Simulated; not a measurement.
# O6Ti2B2, RPBE: a self-consistent calculation at fixed positions

Program: an electronic-structure code (development build), plane waves with its own PAW datasets. The cell is strained, with displaced atoms. It was generated, and needn't be a real material.

## Input

Lengths are in Å, energies in eV and positions fractional. Keys for the starting density, mixing and convergence are left out.

```yaml
crystal:
  lattice:
    - [2.377967, 4.177776, -0.008306]
    - [-2.197965, 4.073852, -0.010243]
    - [-0.057934, -2.761961, 4.984274]
  atoms:
    - { symbol: O, position: [0.9618, 0.259337, 0.765993] }
    - { symbol: O, position: [0.558335, 0.956, 0.775786] }
    - { symbol: O, position: [0.275356, 0.516787, 0.746362] }
    - { symbol: O, position: [0.035532, 0.797978, 0.266595] }
    - { symbol: O, position: [0.405717, 0.044195, 0.219903] }
    - { symbol: O, position: [0.740254, 0.504024, 0.264878] }
    - { symbol: Ti, position: [0.985009, 0.028192, 0.010988] }
    - { symbol: Ti, position: [0.494685, 0.532625, 0.499793] }
    - { symbol: B, position: [0.231398, 0.247665, 0.749882] }
    - { symbol: B, position: [0.705982, 0.771176, 0.223025] }
kpoints:
  mp_grid: { grid: [5, 5, 4], shift: [0.0, 0.0, 0.5] }
magnetization:
  spin_polarized: false
scf:
  occupations: { method: fermi_dirac }
  lower_state_search: "off"
hamiltonian:
  pseudopotentials: { kind: paw }
  xc: rpbe
basis:
  ecutwfc: 420
```

## Result

- Free energy: -8745.9037 eV per cell, -874.5904 eV per atom (its zero depends on the PAW datasets)
- Energy extrapolated to zero smearing: -8745.7437 eV per cell
- Valence electrons: 66
- k-points at the start of the run: 50
- Spin: not polarised

Electrons near each atom are the smooth valence density's integral over a sphere (radii in Å: O 0.95, Ti 1.40, B 1.15). The spheres may overlap, only waves up to 11 Å⁻¹ are summed, and the values aren't ionic charges.

| Atom | Electrons |
|---|---|
| O 1 | 5.98 |
| O 2 | 5.91 |
| O 3 | 5.89 |
| O 4 | 5.80 |
| O 5 | 6.00 |
| O 6 | 6.03 |
| Ti 7 | 11.53 |
| Ti 8 | 11.16 |
| B 9 | 5.45 |
| B 10 | 5.49 |

Long-wave Fourier components of the smooth valence density, as its integral over the cell times exp(-iG·r), in electrons:

| h k l | d, Å | Re | Im |
|---|---|---|---|
| 0 0 1 | 4.978 | 1.56 | -0.55 |
| 1 1 -1 | 3.979 | 0.56 | 1.25 |
| 1 0 0 | 3.931 | -0.46 | -0.47 |
| 0 1 0 | 3.794 | 1.10 | 0.69 |
| 1 1 0 | 3.602 | 8.40 | -4.33 |
| 1 0 -1 | 3.580 | 8.62 | 1.91 |
| 0 1 -1 | 3.479 | 8.56 | -1.44 |
| 1 1 -2 | 2.774 | 18.8 | -0.06 |
| 1 0 1 | 2.751 | 16.8 | -0.23 |
| 0 1 1 | 2.701 | 22.3 | -5.31 |
| 0 0 2 | 2.489 | -12.3 | 0.79 |
| 1 1 1 | 2.413 | -3.60 | -1.08 |
| 1 0 -2 | 2.411 | 1.73 | 0.26 |
| 2 1 -1 | 2.403 | 0.99 | 0.00 |

This state isn't known to be the ground state.
